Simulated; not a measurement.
# O4F4Sb4, r2SCAN: a self-consistent calculation at fixed positions

Program: an electronic-structure code (development build), plane waves with its own PAW datasets. The cell is disordered. It was generated, and needn't be a real material.

## Input

Lengths are in Å, energies in eV and positions fractional. Keys for the starting density, mixing and convergence are left out.

```yaml
crystal:
  lattice:
    - [5.56008, -0.388705, -0.552063]
    - [-0.563841, 6.574691, 1.533009]
    - [0.178533, -0.248746, 5.947985]
  atoms:
    - { symbol: O, position: [0.788162, 0.249724, 0.781147] }
    - { symbol: O, position: [0.109934, 0.28926, 0.99414] }
    - { symbol: O, position: [0.772043, 0.606259, 0.963855] }
    - { symbol: O, position: [0.313547, 0.05373, 0.140192] }
    - { symbol: F, position: [0.883936, 0.557221, 0.630746] }
    - { symbol: F, position: [0.082818, 0.400383, 0.463325] }
    - { symbol: F, position: [0.460973, 0.045437, 0.819185] }
    - { symbol: F, position: [0.57275, 0.678436, 0.50893] }
    - { symbol: Sb, position: [0.781516, 0.949806, 0.158253] }
    - { symbol: Sb, position: [0.605544, 0.335027, 0.348396] }
    - { symbol: Sb, position: [0.258074, 0.661478, 0.092278] }
    - { symbol: Sb, position: [0.011356, 0.951319, 0.665457] }
kpoints:
  mp_grid: { grid: [3, 3, 3], shift: [0.0, 0.5, 0.5] }
magnetization:
  spin_polarized: false
scf:
  occupations: { method: fermi_dirac }
  lower_state_search: "off"
hamiltonian:
  pseudopotentials: { kind: paw }
  xc: r2scan
basis:
  ecutwfc: 500
```

## Result

- Free energy: -31486.2886 eV per cell, -2623.8574 eV per atom (its zero depends on the PAW datasets)
- Energy extrapolated to zero smearing: -31486.1832 eV per cell
- Valence electrons: 112
- k-points at the start of the run: 14
- Spin: not polarised

Electrons near each atom are the smooth valence density's integral over a sphere (radii in Å: O 0.95, F 0.96, Sb 1.40). The spheres may overlap, only waves up to 11 Å⁻¹ are summed, and the values aren't ionic charges.

| Atom | Electrons |
|---|---|
| O 1 | 5.23 |
| O 2 | 5.24 |
| O 3 | 5.30 |
| O 4 | 5.32 |
| F 5 | 6.57 |
| F 6 | 6.59 |
| F 7 | 6.60 |
| F 8 | 6.60 |
| Sb 9 | 12.62 |
| Sb 10 | 12.46 |
| Sb 11 | 12.53 |
| Sb 12 | 12.55 |

Long-wave Fourier components of the smooth valence density, as the integral over the cell of the density times exp(-iG·r), in electrons:

| h k l | d, Å | Re | Im |
|---|---|---|---|
| 0 1 0 | 6.571 | 2.44 | 0.80 |
| 0 0 1 | 5.852 | 4.57 | -4.28 |
| 1 0 0 | 5.514 | 6.83 | 11.0 |
| 0 1 1 | 4.807 | 10.5 | 11.2 |
| 1 -1 0 | 4.611 | -1.08 | -1.88 |
| 1 0 -1 | 4.086 | 1.43 | -24.0 |
| 0 1 -1 | 4.034 | 11.2 | -0.23 |
| 1 0 1 | 3.944 | -4.60 | 3.71 |
| 1 -1 -1 | 3.923 | -17.0 | 8.16 |
| 1 1 0 | 3.920 | 3.57 | 1.53 |
| 1 1 1 | 3.383 | 7.15 | 0.65 |
| 1 -1 1 | 3.380 | 1.85 | 6.72 |
| 0 2 0 | 3.285 | 10.0 | -0.44 |
| 1 1 -1 | 3.144 | -15.9 | 9.77 |

This state isn't known to be the ground state.
